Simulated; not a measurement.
# SrS, a composed functional: a self-consistent calculation at fixed positions

Program: an electronic-structure code (development build), plane waves with its own PAW datasets. The cell is a known structure type with other elements put in, at an estimated volume. It was generated, and needn't be a real material.

## Input

Lengths are in Å, energies in eV and positions fractional. Keys for the starting density, mixing and convergence are left out.

```yaml
crystal:
  lattice:
    - [0.0, 3.125854, 3.125854]
    - [3.125854, 0.0, 3.125854]
    - [3.125854, 3.125854, 0.0]
  atoms:
    - { symbol: Sr, position: [0.0, 0.0, 0.0] }
    - { symbol: S, position: [0.5, 0.5, 0.5] }
kpoints:
  mp_grid: { grid: [5, 5, 5], shift: [0.0, 0.0, 0.0] }
magnetization:
  spin_polarized: false
scf:
  occupations: { method: gaussian, width: 0.1295 }
  lower_state_search: "off"
hamiltonian:
  pseudopotentials: { kind: paw }
  xc: { exchange: { rpbe: 0.58, rpw86: 0.42 }, correlation: pbe }
basis:
  ecutwfc: 420
```

## Result

- Free energy: -4478.3147 eV per cell, -2239.1573 eV per atom (its zero depends on the PAW datasets)
- Energy extrapolated to zero smearing: -4478.3147 eV per cell
- Valence electrons: 16
- k-points at the start of the run: 10
- Spin: not polarised

Electrons near each atom are the smooth valence density's integral over a sphere (radii in Å: Sr 1.40, S 1.32). The spheres may overlap, only waves up to 11 Å⁻¹ are summed, and the values aren't ionic charges.

| Atom | Electrons |
|---|---|
| Sr 1 | 7.97 |
| S 2 | 5.32 |

Long-wave Fourier components of the smooth valence density, as its integral over the cell times exp(-iG·r), in electrons:

| h k l | d, Å | Re | Im |
|---|---|---|---|
| 0 0 1 | 3.609 | 2.03 | 0.00 |
| 0 1 0 | 3.609 | 2.03 | 0.00 |
| 1 0 0 | 3.609 | 2.03 | 0.00 |
| 1 1 1 | 3.609 | 2.03 | 0.00 |
| 0 1 1 | 3.126 | 7.77 | 0.00 |
| 1 0 1 | 3.126 | 7.77 | 0.00 |
| 1 1 0 | 3.126 | 7.77 | 0.00 |
| 0 1 -1 | 2.210 | 4.07 | 0.00 |
| 1 0 -1 | 2.210 | 4.07 | 0.00 |
| 1 1 2 | 2.210 | 4.07 | 0.00 |
| 1 2 1 | 2.210 | 4.07 | 0.00 |
| 1 -1 0 | 2.210 | 4.07 | 0.00 |
| 2 1 1 | 2.210 | 4.07 | 0.00 |
| 0 1 2 | 1.885 | 1.49 | 0.00 |

This state isn't known to be the ground state.
